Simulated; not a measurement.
# Hf3Yb, a composed functional: a self-consistent calculation at fixed positions

Program: an electronic-structure code (development build), plane waves with its own PAW datasets. The cell is a known structure type with other elements put in, then strained and with its atoms displaced. It was generated, and needn't be a real material.

## Input

Lengths are in Å, energies in eV and positions fractional. Keys for the starting density, mixing and convergence are left out.

```yaml
crystal:
  lattice:
    - [4.399187, 0.041981, -0.010134]
    - [0.041981, 4.372524, -0.03386]
    - [-0.010134, -0.03386, 4.44559]
  atoms:
    - { symbol: Hf, position: [0.01402, 0.504326, 0.501481] }
    - { symbol: Hf, position: [0.492701, 0.993103, 0.498227] }
    - { symbol: Hf, position: [0.511233, 0.497611, 0.004453] }
    - { symbol: Yb, position: [0.998512, 0.999148, 0.991391], spin: 1.0 }
kpoints:
  mp_grid: { grid: [4, 4, 4], shift: [0, 0, 0] }
magnetization:
  spin_polarized: true
scf:
  occupations: { method: fermi_dirac }
hamiltonian:
  pseudopotentials: { kind: paw }
  xc: { preset: r2scan0, exx: 0.084 }
basis:
  ecutwfc: 500
```

## Result

- Free energy: -60997.0211 eV per cell, -15249.2553 eV per atom (its zero depends on the PAW datasets)
- Energy extrapolated to zero smearing: -60996.9576 eV per cell
- Valence electrons: 102
- k-points at the start of the run: 36
- Spin: collinear
- Total spin moment of the cell: about 1.6 μB

Electrons near each atom are the smooth valence density's integral over a sphere (radii in Å: Hf 1.40, Yb 1.40). The spheres may overlap, only waves up to 11 Å⁻¹ are summed, and the values aren't ionic charges. The spin moments are the program's own, from other spheres that don't overlap.

| Atom | Electrons | Spin moment, μB |
|---|---|---|
| Hf 1 | 24.10 | 0.16 |
| Hf 2 | 24.10 | 0.17 |
| Hf 3 | 24.09 | 0.12 |
| Yb 4 | 22.32 | 0.67 |

Long-wave Fourier components of the smooth valence density, as its integral over the cell times exp(-iG·r), in electrons:

| h k l | d, Å | Re | Im |
|---|---|---|---|
| 0 0 1 | 4.445 | -1.58 | 0.43 |
| 1 0 0 | 4.399 | -1.54 | -1.19 |
| 0 1 0 | 4.372 | -1.53 | 1.30 |
| 0 1 -1 | 3.141 | -1.05 | -2.49 |
| 1 0 -1 | 3.133 | -1.00 | 2.03 |
| 1 1 0 | 3.131 | -0.89 | -0.28 |
| 1 0 1 | 3.120 | -0.93 | 5.56 |
| 0 1 1 | 3.093 | -1.03 | -0.39 |
| 1 -1 0 | 3.071 | -1.04 | -0.41 |
| 1 1 -1 | 2.577 | 61.1 | -1.44 |
| 1 1 1 | 2.543 | 60.4 | -0.64 |
| 1 -1 1 | 2.536 | 60.4 | -1.75 |
| 1 -1 -1 | 2.518 | 60.1 | -2.52 |
| 0 0 2 | 2.223 | 53.8 | 0.71 |

This state isn't known to be the ground state.
